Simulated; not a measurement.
# Ge2Er2Pt4, r2SCAN: a self-consistent calculation at fixed positions

Program: an electronic-structure code (development build), plane waves with its own PAW datasets. The cell is a known structure type with other elements put in, at an estimated volume. It was generated, and needn't be a real material.

## Input

Lengths are in Å, energies in eV and positions fractional. Keys for the starting density, mixing and convergence are left out.

```yaml
crystal:
  lattice:
    - [2.145939, 3.716873, 0.0]
    - [-2.145939, 3.716873, 0.0]
    - [0.0, 0.0, 8.529368]
  atoms:
    - { symbol: Ge, position: [0.0, 0.0, 0.0] }
    - { symbol: Ge, position: [0.0, 0.0, 0.5] }
    - { symbol: Er, position: [0.3333, 0.3334, 0.25] }
    - { symbol: Er, position: [0.6666, 0.6667, 0.75] }
    - { symbol: Pt, position: [0.3333, 0.3334, 0.59] }
    - { symbol: Pt, position: [0.6666, 0.6667, 0.09] }
    - { symbol: Pt, position: [0.3333, 0.3334, 0.91] }
    - { symbol: Pt, position: [0.6667, 0.6667, 0.41] }
kpoints:
  mp_grid: { grid: [5, 5, 2], shift: [0.0, 0.0, 0.5] }
magnetization:
  spin_polarized: false
scf:
  occupations: { method: fermi_dirac }
  lower_state_search: standard
hamiltonian:
  pseudopotentials: { kind: paw }
  xc: r2scan
basis:
  ecutwfc: 500
```

## Result

- Free energy: -82952.9964 eV per cell, -10369.1245 eV per atom (its zero depends on the PAW datasets)
- Energy extrapolated to zero smearing: -82952.5912 eV per cell
- Valence electrons: 144
- k-points at the start of the run: 25
- Spin: not polarised

Electrons near each atom are the smooth valence density's integral over a sphere (radii in Å: Ge 1.40, Er 1.40, Pt 1.40). The spheres may overlap, only waves up to 11 Å⁻¹ are summed, and the values aren't ionic charges.

| Atom | Electrons |
|---|---|
| Ge 1 | 13.22 |
| Ge 2 | 13.22 |
| Er 3 | 20.23 |
| Er 4 | 20.23 |
| Pt 5 | 17.30 |
| Pt 6 | 17.31 |
| Pt 7 | 17.31 |
| Pt 8 | 17.30 |

Long-wave Fourier components of the smooth valence density, as its integral over the cell times exp(-iG·r), in electrons:

| h k l | d, Å | Re | Im |
|---|---|---|---|
| 0 0 2 | 4.265 | 11.4 | 0.00 |
| 1 0 0 | 3.717 | -20.7 | -0.01 |
| 0 1 0 | 3.717 | -20.7 | 0.01 |
| 1 1 0 | 3.717 | -20.7 | 0.00 |
| 1 0 1 | 3.407 | -4.63 | -0.01 |
| 1 0 -1 | 3.407 | 4.62 | 0.00 |
| 0 1 1 | 3.407 | -4.62 | 0.00 |
| 0 1 -1 | 3.407 | 4.62 | 0.00 |
| 1 1 1 | 3.407 | 4.63 | 0.00 |
| 1 1 -1 | 3.407 | -4.62 | -0.01 |
| 1 0 2 | 2.802 | 23.8 | 0.01 |
| 1 0 -2 | 2.802 | 23.7 | 0.00 |
| 0 1 2 | 2.802 | 23.8 | 0.00 |
| 0 1 -2 | 2.802 | 23.7 | 0.00 |

This state isn't known to be the ground state.
